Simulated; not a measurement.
# Si2Ba, PBE: a self-consistent calculation at fixed positions

Program: an electronic-structure code (development build), plane waves with its own PAW datasets. The cell matches entry 1529990 of the Crystallography Open Database, at 1.046 times its volume per atom.

## Input

Lengths are in Å, energies in eV and positions fractional. Keys for the starting density, mixing and convergence are left out.

```yaml
crystal:
  lattice:
    - [2.227818, 3.858693, 0.0]
    - [-2.227818, 3.858693, 0.0]
    - [0.0, 0.0, 4.902215]
  atoms:
    - { symbol: Si, position: [0.3333, 0.3334, 0.5] }
    - { symbol: Si, position: [0.6666, 0.6667, 0.5] }
    - { symbol: Ba, position: [0.0, 0.0, 0.0] }
kpoints:
  mp_grid: { grid: [5, 5, 4], shift: [0.0, 0.0, 0.5] }
magnetization:
  spin_polarized: false
scf:
  occupations: { method: fermi_dirac }
  lower_state_search: "off"
hamiltonian:
  pseudopotentials: { kind: paw }
  xc: pbe
basis:
  ecutwfc: 420
```

## Result

- Free energy: -7222.1059 eV per cell, -2407.3686 eV per atom (its zero depends on the PAW datasets)
- Energy extrapolated to zero smearing: -7222.0859 eV per cell
- Valence electrons: 18
- k-points at the start of the run: 18
- Spin: not polarised

Electrons near each atom are the smooth valence density's integral over a sphere (radii in Å: Si 1.40, Ba 1.40). The spheres may overlap, only waves up to 11 Å⁻¹ are summed, and the values aren't ionic charges.

| Atom | Electrons |
|---|---|
| Si 1 | 3.13 |
| Si 2 | 3.13 |
| Ba 3 | 7.38 |

Long-wave Fourier components of the smooth valence density, as its integral over the cell times exp(-iG·r), in electrons:

| h k l | d, Å | Re | Im |
|---|---|---|---|
| 0 0 1 | 4.902 | 1.35 | 0.00 |
| 1 0 0 | 3.859 | 3.10 | 0.00 |
| 0 1 0 | 3.859 | 3.10 | 0.00 |
| 1 1 0 | 3.859 | 3.10 | 0.00 |
| 0 1 1 | 3.032 | 4.55 | 0.00 |
| 0 1 -1 | 3.032 | 4.55 | 0.00 |
| 1 0 1 | 3.032 | 4.55 | 0.00 |
| 1 0 -1 | 3.032 | 4.55 | 0.00 |
| 1 1 1 | 3.032 | 4.55 | 0.00 |
| 1 1 -1 | 3.032 | 4.55 | 0.00 |
| 0 0 2 | 2.451 | 2.81 | 0.00 |
| 1 -1 0 | 2.228 | 2.01 | 0.00 |
| 2 1 0 | 2.228 | 2.01 | 0.00 |
| 1 2 0 | 2.228 | 2.01 | 0.00 |

This state isn't known to be the ground state.
